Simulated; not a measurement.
# Li8Zn4Si4, a composed functional: a self-consistent calculation at fixed positions

Program: an electronic-structure code (development build), plane waves with its own PAW datasets. The cell is strained, with displaced atoms. It was generated, and needn't be a real material.

## Input

Lengths are in Å, energies in eV and positions fractional. Keys for the starting density, mixing and convergence are left out.

```yaml
crystal:
  lattice:
    - [4.297361, -0.002223, -0.004939]
    - [-2.150606, 3.72103, 0.00591]
    - [-0.019129, 0.015386, 16.611322]
  atoms:
    - { symbol: Li, position: [0.338851, 0.675915, 0.04211] }
    - { symbol: Li, position: [0.697725, 0.382115, 0.958125] }
    - { symbol: Zn, position: [0.015019, 0.977848, 0.38325] }
    - { symbol: Zn, position: [0.976249, 0.978437, 0.608054] }
    - { symbol: Li, position: [0.288681, 0.617763, 0.545078] }
    - { symbol: Li, position: [0.728264, 0.393497, 0.449103] }
    - { symbol: Zn, position: [0.968543, 0.020093, 0.134595] }
    - { symbol: Zn, position: [0.022536, 0.034892, 0.85789] }
    - { symbol: Si, position: [0.376648, 0.647933, 0.86661] }
    - { symbol: Si, position: [0.647199, 0.323906, 0.123564] }
    - { symbol: Li, position: [0.310964, 0.696419, 0.705515] }
    - { symbol: Li, position: [0.698367, 0.339114, 0.295923] }
    - { symbol: Li, position: [0.342047, 0.666869, 0.193093] }
    - { symbol: Li, position: [0.72193, 0.367976, 0.798781] }
    - { symbol: Si, position: [0.375551, 0.704341, 0.376238] }
    - { symbol: Si, position: [0.632732, 0.331842, 0.626783] }
kpoints:
  mp_grid: { grid: [5, 5, 1], shift: [0.0, 0.0, 0.5] }
magnetization:
  spin_polarized: false
scf:
  occupations: { method: gaussian, width: 0.025 }
  lower_state_search: "off"
hamiltonian:
  pseudopotentials: { kind: paw }
  xc: { exchange: pbe, correlation: pbe }
basis:
  ecutwfc: 420
```

## Result

- Free energy: -17460.2411 eV per cell, -1091.2651 eV per atom (its zero depends on the PAW datasets)
- Energy extrapolated to zero smearing: -17460.2397 eV per cell
- Valence electrons: 88
- k-points at the start of the run: 13
- Spin: not polarised

Electrons near each atom are the smooth valence density's integral over a sphere (radii in Å: Li 1.40, Zn 1.40, Si 1.40). The spheres may overlap, only waves up to 11 Å⁻¹ are summed, and the values aren't ionic charges.

| Atom | Electrons |
|---|---|
| Li 1 | 2.64 |
| Li 2 | 2.64 |
| Zn 3 | 11.37 |
| Zn 4 | 11.33 |
| Li 5 | 2.77 |
| Li 6 | 2.79 |
| Zn 7 | 11.36 |
| Zn 8 | 11.38 |
| Si 9 | 3.34 |
| Si 10 | 3.34 |
| Li 11 | 2.68 |
| Li 12 | 2.64 |
| Li 13 | 2.79 |
| Li 14 | 2.84 |
| Si 15 | 3.30 |
| Si 16 | 3.28 |

Long-wave Fourier components of the smooth valence density, as its integral over the cell times exp(-iG·r), in electrons:

| h k l | d, Å | Re | Im |
|---|---|---|---|
| 0 0 1 | 16.611 | -2.53 | 0.04 |
| 0 0 2 | 8.306 | -0.23 | -0.03 |
| 0 0 3 | 5.537 | -7.44 | -1.43 |
| 0 0 4 | 4.153 | -38.7 | -3.96 |
| 1 -1 0 | 3.723 | 25.2 | 1.60 |
| 0 1 0 | 3.720 | 23.8 | 0.38 |
| 1 0 0 | 3.720 | 26.6 | 1.87 |
| 1 -1 -1 | 3.635 | -2.16 | 3.53 |
| 0 1 1 | 3.631 | -1.60 | -4.66 |
| 1 -1 1 | 3.631 | -1.44 | 4.60 |
| 1 0 -1 | 3.631 | -4.57 | -0.17 |
| 1 0 1 | 3.629 | -1.73 | 0.69 |
| 0 1 -1 | 3.629 | -2.69 | -3.08 |
| 1 -1 -2 | 3.401 | -5.34 | -1.17 |

This state isn't known to be the ground state.
